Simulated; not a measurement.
# CsBr, r2SCAN with spin-orbit coupling: a self-consistent calculation at fixed positions

Program: an electronic-structure code (development build), plane waves with its own PAW datasets. The cell is a known structure type with other elements put in, then strained and with its atoms displaced. It was generated, and needn't be a real material.

## Input

Lengths are in Å, energies in eV and positions fractional. Keys for the starting density, mixing and convergence are left out.

```yaml
crystal:
  lattice:
    - [0.003418, 3.415732, 3.404483]
    - [3.425549, -0.006496, 3.414397]
    - [3.41405, 3.414147, 0.005004]
  atoms:
    - { symbol: Cs, position: [0.991934, 0.005498, 0.01687] }
    - { symbol: Br, position: [0.523856, 0.491689, 0.495412] }
kpoints:
  mp_grid: { grid: [5, 5, 5], shift: [0.0, 0.0, 0.0] }
magnetization:
  noncollinear: true
  spin_orbit: true
scf:
  occupations: { method: methfessel_paxton, width: 0.1113 }
hamiltonian:
  pseudopotentials: { kind: paw_fr }
  xc: r2scan
basis:
  ecutwfc: 500
```

## Result

- Free energy: -8466.3363 eV per cell, -4233.1681 eV per atom (its zero depends on the PAW datasets)
- Energy extrapolated to zero smearing: -8466.3363 eV per cell
- Valence electrons: 16
- k-points at the start of the run: 63
- Spin: spinor wavefunctions, with every site's spin moment under 0.01 μB

Electrons near each atom are the smooth valence density's integral over a sphere (radii in Å: Cs 1.40, Br 1.40). The spheres may overlap, only waves up to 11 Å⁻¹ are summed, and the values aren't ionic charges.

| Atom | Electrons |
|---|---|
| Cs 1 | 6.72 |
| Br 2 | 6.17 |

Long-wave Fourier components of the smooth valence density, as its integral over the cell times exp(-iG·r), in electrons:

| h k l | d, Å | Re | Im |
|---|---|---|---|
| 0 1 0 | 3.953 | 0.28 | -0.39 |
| 1 1 1 | 3.943 | 0.26 | -0.12 |
| 1 0 0 | 3.938 | 0.31 | 0.88 |
| 0 0 1 | 3.936 | 0.25 | -0.61 |
| 1 0 1 | 3.418 | 7.43 | -0.65 |
| 0 1 1 | 3.418 | 7.41 | -0.23 |
| 1 1 0 | 3.407 | 7.40 | -0.30 |
| 1 -1 0 | 2.420 | 3.31 | -0.20 |
| 1 2 1 | 2.418 | 3.32 | -0.23 |
| 0 1 -1 | 2.415 | 3.32 | 0.16 |
| 1 1 2 | 2.414 | 3.28 | -0.38 |
| 2 1 1 | 2.411 | 3.26 | -0.43 |
| 1 0 -1 | 2.408 | 3.24 | -0.05 |
| 0 2 1 | 2.065 | -0.10 | -0.26 |

This state isn't known to be the ground state.
